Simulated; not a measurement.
# Te6Rb2Hf2Ag2, LDA: a self-consistent calculation at fixed positions

Program: an electronic-structure code (development build), plane waves with its own PAW datasets. The cell is a known structure type with other elements put in, at an estimated volume, with no exact symmetry. It was generated, and needn't be a real material.

## Input

Lengths are in Å, energies in eV and positions fractional. Keys for the starting density, mixing and convergence are left out.

```yaml
crystal:
  lattice:
    - [8.76256576, -0.02564747, 0.03566986]
    - [-0.01202007, 4.07991408, 0.01864409]
    - [-3.83657656, 0.05607203, 9.73718474]
  atoms:
    - { symbol: Te, position: [0.093121, 0.762763, 0.858975] }
    - { symbol: Te, position: [0.900914, 0.267574, 0.135302] }
    - { symbol: Rb, position: [0.746456, 0.249389, 0.712664] }
    - { symbol: Rb, position: [0.248576, 0.743382, 0.294859] }
    - { symbol: Te, position: [0.455577, 0.259359, 0.131511] }
    - { symbol: Te, position: [0.538635, 0.739966, 0.874866] }
    - { symbol: Hf, position: [0.706074, 0.7916, 0.164066] }
    - { symbol: Hf, position: [0.303308, 0.239682, 0.833426] }
    - { symbol: Te, position: [0.72296, 0.718461, 0.424979] }
    - { symbol: Te, position: [0.266091, 0.243515, 0.555403] }
    - { symbol: Ag, position: [0.066951, 0.757303, 0.61032] }
    - { symbol: Ag, position: [0.917783, 0.257765, 0.386085] }
kpoints:
  mp_grid: { grid: [3, 5, 2], shift: [0.5, 0.5, 0.0] }
magnetization:
  spin_polarized: false
scf:
  occupations: { method: fermi_dirac }
  lower_state_search: "off"
hamiltonian:
  pseudopotentials: { kind: paw }
  xc: lda
basis:
  ecutwfc: 420
```

## Result

- Free energy: -93183.3121 eV per cell, -7765.2760 eV per atom (its zero depends on the PAW datasets)
- Energy extrapolated to zero smearing: -93183.3064 eV per cell
- Valence electrons: 204
- k-points at the start of the run: 16
- Spin: not polarised

Electrons near each atom are the smooth valence density's integral over a sphere (radii in Å: Te 1.40, Rb 1.40, Hf 1.40, Ag 1.40). The spheres may overlap, only waves up to 11 Å⁻¹ are summed, and the values aren't ionic charges.

| Atom | Electrons |
|---|---|
| Te 1 | 14.32 |
| Te 2 | 14.35 |
| Rb 3 | 7.47 |
| Rb 4 | 7.48 |
| Te 5 | 14.26 |
| Te 6 | 14.32 |
| Hf 7 | 24.08 |
| Hf 8 | 23.99 |
| Te 9 | 14.26 |
| Te 10 | 14.22 |
| Ag 11 | 18.18 |
| Ag 12 | 18.22 |

Long-wave Fourier components of the smooth valence density, as its integral over the cell times exp(-iG·r), in electrons:

| h k l | d, Å | Re | Im |
|---|---|---|---|
| 0 0 1 | 9.752 | 6.04 | -1.80 |
| 1 0 0 | 8.166 | 8.87 | 1.73 |
| 1 0 -1 | 7.809 | -85.6 | 0.75 |
| 1 0 1 | 5.374 | 20.8 | 1.05 |
| 1 0 -2 | 5.075 | -11.4 | 0.72 |
| 0 0 2 | 4.876 | -15.0 | 2.32 |
| 2 0 -1 | 4.373 | -5.49 | -2.38 |
| 2 0 0 | 4.083 | -20.9 | 2.83 |
| 0 1 0 | 4.080 | 2.77 | -0.83 |
| 2 0 -2 | 3.904 | 17.3 | 0.08 |
| 0 1 1 | 3.776 | 4.16 | 0.88 |
| 0 1 -1 | 3.751 | 3.21 | -0.34 |
| 1 -1 0 | 3.653 | 27.5 | -1.95 |
| 1 1 0 | 3.647 | -28.4 | 1.02 |

This state isn't known to be the ground state.
